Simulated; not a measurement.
# HoS2Na, PBE: a self-consistent calculation at fixed positions

Program: an electronic-structure code (development build), plane waves with its own PAW datasets. The cell is a crystal's, with a point defect. It was generated, and needn't be a real material.

## Input

Lengths are in Å, energies in eV and positions fractional. Keys for the starting density, mixing and convergence are left out.

```yaml
crystal:
  lattice:
    - [3.910566, -0.110694, -0.037604]
    - [-2.051147, 3.447215, -0.081625]
    - [-2.050341, 0.991373, 6.809821]
  atoms:
    - { symbol: Ho, position: [0.9997, 0.02253, 0.975766], spin: 4.0 }
    - { symbol: S, position: [0.238869, 0.7225, 0.734071] }
    - { symbol: S, position: [0.652286, 0.225905, 0.21233] }
    - { symbol: Na, position: [0.560428, 0.509462, 0.494168] }
kpoints:
  mp_grid: { grid: [6, 5, 3], shift: [0.0, 0.0, 0.5] }
magnetization:
  spin_polarized: true
  magnetic_field: -39.05
scf:
  occupations: { method: cold, width: 0.0244 }
hamiltonian:
  pseudopotentials: { kind: paw }
  xc: pbe
basis:
  ecutwfc: 420
```

## Result

- Free energy: -14616.3401 eV per cell, -3654.0850 eV per atom (its zero depends on the PAW datasets)
- Energy extrapolated to zero smearing: -14616.3401 eV per cell
- Valence electrons: 42
- k-points at the start of the run: 46
- Spin: collinear
- Total spin moment of the cell: about -4.0 μB

Electrons near each atom are the smooth valence density's integral over a sphere (radii in Å: Ho 1.40, S 1.32, Na 1.40). The spheres may overlap, only waves up to 11 Å⁻¹ are summed, and the values aren't ionic charges. The spin moments are the program's own, from other spheres that don't overlap.

| Atom | Electrons | Spin moment, μB |
|---|---|---|
| Ho 1 | 18.85 | -3.79 |
| S 2 | 5.40 | -0.04 |
| S 3 | 5.42 | -0.05 |
| Na 4 | 8.34 | 0.00 |

Long-wave Fourier components of the smooth valence density, as the integral over the cell of the density times exp(-iG·r), in electrons:

| h k l | d, Å | Re | Im |
|---|---|---|---|
| 0 0 1 | 6.815 | 11.0 | 2.67 |
| 1 -1 -1 | 3.414 | 9.46 | 2.34 |
| 0 0 2 | 3.407 | 14.7 | 2.71 |
| 0 1 0 | 3.370 | 7.30 | -1.64 |
| 1 -1 0 | 3.297 | 14.8 | -1.23 |
| 1 0 0 | 3.235 | 6.14 | 1.99 |
| 1 0 -1 | 3.186 | 14.3 | -5.91 |
| 0 1 1 | 3.157 | 15.2 | -1.94 |
| 0 1 -1 | 2.901 | 24.2 | -4.47 |
| 1 -1 -2 | 2.856 | 23.7 | -5.35 |
| 1 0 1 | 2.716 | 21.9 | 1.81 |
| 1 -1 1 | 2.660 | 4.28 | 4.84 |
| 1 0 -2 | 2.630 | 6.53 | -0.91 |
| 0 1 2 | 2.534 | 5.05 | 1.56 |

This state isn't known to be the ground state. An open f shell has many self-consistent states, and a run often ends in a higher one.
